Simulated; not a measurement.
# Ba2HgN2, HSE06: a self-consistent calculation at fixed positions

Program: an electronic-structure code (development build), plane waves with its own PAW datasets. The cell is a known structure type with other elements put in, then strained and with its atoms displaced. It was generated, and needn't be a real material.

## Input

Lengths are in Å, energies in eV and positions fractional. Keys for the starting density, mixing and convergence are left out.

```yaml
crystal:
  lattice:
    - [-0.000104, 4.441256, -0.002]
    - [4.447048, -0.000104, 0.001469]
    - [2.221163, 2.22372, -6.990309]
  atoms:
    - { symbol: Ba, position: [0.325419, 0.354324, 0.310057] }
    - { symbol: Ba, position: [0.627305, 0.646339, 0.678414] }
    - { symbol: Hg, position: [0.001484, 0.9994, 0.996838] }
    - { symbol: "N", position: [0.159594, 0.150349, 0.718428] }
    - { symbol: "N", position: [0.834069, 0.845511, 0.306243] }
kpoints:
  mp_grid: { grid: [3, 3, 2], shift: [0, 0, 0] }
magnetization:
  spin_polarized: false
scf:
  occupations: { method: fermi_dirac, width: 0.0401 }
hamiltonian:
  pseudopotentials: { kind: paw }
  xc: hse06
basis:
  ecutwfc: 420
```

## Result

The hybrid ran on the mesh above. Its free energy and density were then corrected to a 4×4×3 mesh, by adding the change that a PBE run showed between the two meshes.

- Free energy: -26493.8260 eV per cell, -5298.7652 eV per atom (its zero depends on the PAW datasets)
- Valence electrons: 50
- k-points at the start of the run: 10
- Spin: not polarised

Electrons near each atom are the smooth valence density's integral over a sphere (radii in Å: Ba 1.40, Hg 1.40, N 1.02). The spheres may overlap, only waves up to 11 Å⁻¹ are summed, and the values aren't ionic charges.

| Atom | Electrons |
|---|---|
| Ba 1 | 7.31 |
| Ba 2 | 7.36 |
| Hg 3 | 18.88 |
| N 4 | 4.71 |
| N 5 | 4.61 |

Long-wave Fourier components of the smooth valence density, as its integral over the cell times exp(-iG·r), in electrons:

| h k l | d, Å | Re | Im |
|---|---|---|---|
| 0 0 1 | 6.990 | 9.03 | 0.33 |
| 0 1 0 | 4.239 | 13.9 | 0.19 |
| 0 1 1 | 4.237 | 15.8 | -0.21 |
| 1 0 1 | 4.234 | 16.0 | -1.26 |
| 1 0 0 | 4.232 | 13.8 | -0.96 |
| 0 0 2 | 3.495 | 1.09 | 1.19 |
| 0 1 -1 | 3.218 | 13.7 | -1.11 |
| 1 0 2 | 3.216 | 14.1 | 2.95 |
| 0 1 2 | 3.216 | 14.1 | 2.07 |
| 1 0 -1 | 3.214 | 13.6 | -0.22 |
| 1 -1 0 | 3.143 | 27.5 | 0.98 |
| 1 1 1 | 3.142 | 27.3 | 1.20 |
| 1 -1 1 | 2.867 | 8.19 | -0.24 |
| 1 1 2 | 2.866 | 7.83 | -0.15 |

This state isn't known to be the ground state.
